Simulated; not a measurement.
# P2Na6, LDA: a self-consistent calculation at fixed positions

Program: an electronic-structure code (development build), plane waves with its own PAW datasets. The cell is a known structure type with other elements put in, then strained and with its atoms displaced. It was generated, and needn't be a real material.

## Input

Lengths are in Å, energies in eV and positions fractional. Keys for the starting density, mixing and convergence are left out.

```yaml
crystal:
  lattice:
    - [4.985354, -0.011609, 0.019802]
    - [-2.50273, 4.242355, -0.001738]
    - [0.034958, 0.016641, 8.959965]
  atoms:
    - { symbol: P, position: [0.259869, 0.690747, 0.234538] }
    - { symbol: P, position: [0.67876, 0.376264, 0.762447] }
    - { symbol: Na, position: [0.922498, 0.044925, 0.238849] }
    - { symbol: Na, position: [0.063616, 0.052384, 0.747963] }
    - { symbol: Na, position: [0.326115, 0.643486, 0.565417] }
    - { symbol: Na, position: [0.645979, 0.360052, 0.133197] }
    - { symbol: Na, position: [0.260115, 0.60933, 0.959164] }
    - { symbol: Na, position: [0.676539, 0.328378, 0.416608] }
kpoints:
  mp_grid: { grid: [4, 4, 2], shift: [0.5, 0.5, 0.0] }
magnetization:
  spin_polarized: false
scf:
  occupations: { method: fermi_dirac, width: 0.0176 }
  lower_state_search: "off"
hamiltonian:
  pseudopotentials: { kind: paw }
  xc: lda
basis:
  ecutwfc: 420
```

## Result

- Free energy: -10253.4484 eV per cell, -1281.6810 eV per atom (its zero depends on the PAW datasets)
- Energy extrapolated to zero smearing: -10253.4484 eV per cell
- Valence electrons: 64
- k-points at the start of the run: 16
- Spin: not polarised

Electrons near each atom are the smooth valence density's integral over a sphere (radii in Å: P 1.39, Na 1.40). The spheres may overlap, only waves up to 11 Å⁻¹ are summed, and the values aren't ionic charges.

| Atom | Electrons |
|---|---|
| P 1 | 4.37 |
| P 2 | 4.21 |
| Na 3 | 8.39 |
| Na 4 | 8.38 |
| Na 5 | 8.27 |
| Na 6 | 8.36 |
| Na 7 | 8.38 |
| Na 8 | 8.31 |

Long-wave Fourier components of the smooth valence density, as its integral over the cell times exp(-iG·r), in electrons:

| h k l | d, Å | Re | Im |
|---|---|---|---|
| 0 0 1 | 8.960 | 0.08 | -4.90 |
| 0 0 2 | 4.480 | -7.20 | -4.21 |
| 1 -1 0 | 4.306 | -4.72 | 2.46 |
| 1 0 0 | 4.288 | 0.06 | -1.26 |
| 0 1 0 | 4.237 | -7.98 | -5.40 |
| 1 -1 1 | 3.888 | -1.75 | 5.12 |
| 1 0 1 | 3.881 | 15.4 | -0.02 |
| 1 -1 -1 | 3.873 | 4.02 | -4.50 |
| 1 0 -1 | 3.855 | -10.0 | -5.34 |
| 0 1 1 | 3.836 | -7.10 | 1.93 |
| 0 1 -1 | 3.824 | 4.56 | 0.11 |
| 1 -1 2 | 3.112 | -15.2 | 1.27 |
| 1 0 2 | 3.111 | -16.0 | -5.30 |
| 1 -1 -2 | 3.097 | -17.4 | 6.01 |

This state isn't known to be the ground state.
